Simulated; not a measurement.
# Pb2Cd2Br2S4, a composed functional: a self-consistent calculation at fixed positions

Program: an electronic-structure code (development build), plane waves with its own PAW datasets. The cell is a known structure type with other elements put in, at an estimated volume. It was generated, and needn't be a real material.

## Input

Lengths are in Å, energies in eV and positions fractional. Keys for the starting density, mixing and convergence are left out.

```yaml
crystal:
  lattice:
    - [0.0, 3.932137, 0.0]
    - [6.470872, -1.966069, 0.0]
    - [0.187204, 0.0, -9.661985]
  atoms:
    - { symbol: Pb, position: [0.28673, 0.57346, 0.31185] }
    - { symbol: Pb, position: [0.71327, 0.42654, 0.68815] }
    - { symbol: Cd, position: [0.0, 0.0, 0.0] }
    - { symbol: Cd, position: [0.0, 0.0, 0.5] }
    - { symbol: Br, position: [0.36487, 0.72974, 0.92411] }
    - { symbol: Br, position: [0.63513, 0.27026, 0.07589] }
    - { symbol: S, position: [0.35424, 0.70848, 0.54971] }
    - { symbol: S, position: [0.64576, 0.29152, 0.45029] }
    - { symbol: S, position: [0.91539, 0.83078, 0.25877] }
    - { symbol: S, position: [0.08461, 0.16922, 0.74123] }
kpoints:
  mp_grid: { grid: [3, 2, 1], shift: [0, 0, 0] }
magnetization:
  spin_polarized: false
scf:
  occupations: { method: fermi_dirac }
hamiltonian:
  pseudopotentials: { kind: paw }
  xc:
    exchange: pbe
    correlation: pbe
    exx: { coeff: 0.227, omega: 0.213 }
basis:
  ecutwfc: 420
```

## Result

The hybrid ran on the mesh above. Its free energy and density were then corrected to a 5×3×2 mesh, by adding the change that a PBE run showed between the two meshes.

- Free energy: -49518.6052 eV per cell, -4951.8605 eV per atom (its zero depends on the PAW datasets)
- Valence electrons: 106
- k-points at the start of the run: 4
- Spin: not polarised

Electrons near each atom are the smooth valence density's integral over a sphere (radii in Å: Pb 1.40, Cd 1.40, Br 1.40, S 1.32). The spheres may overlap, only waves up to 11 Å⁻¹ are summed, and the values aren't ionic charges.

| Atom | Electrons |
|---|---|
| Pb 1 | 11.98 |
| Pb 2 | 11.98 |
| Cd 3 | 18.60 |
| Cd 4 | 18.65 |
| Br 5 | 6.10 |
| Br 6 | 6.10 |
| S 7 | 5.34 |
| S 8 | 5.34 |
| S 9 | 5.31 |
| S 10 | 5.31 |

Long-wave Fourier components of the smooth valence density, as its integral over the cell times exp(-iG·r), in electrons:

| h k l | d, Å | Re | Im |
|---|---|---|---|
| 0 0 1 | 9.662 | -9.51 | 0.00 |
| 0 1 0 | 6.470 | 15.7 | 0.00 |
| 0 1 1 | 5.425 | 17.9 | 0.00 |
| 0 1 -1 | 5.328 | -1.23 | 0.00 |
| 0 0 2 | 4.831 | 22.8 | 0.00 |
| 0 1 2 | 3.907 | 28.0 | 0.00 |
| 0 1 -2 | 3.835 | 45.6 | 0.00 |
| 1 0 0 | 3.762 | 22.7 | 0.00 |
| 1 -1 0 | 3.762 | 22.8 | 0.00 |
| 1 0 1 | 3.513 | -7.29 | 0.00 |
| 1 -1 -1 | 3.513 | -7.28 | 0.00 |
| 1 -1 1 | 3.499 | 8.56 | 0.00 |
| 1 0 -1 | 3.499 | 8.57 | 0.00 |
| 0 2 0 | 3.235 | 23.2 | 0.00 |

This state isn't known to be the ground state.
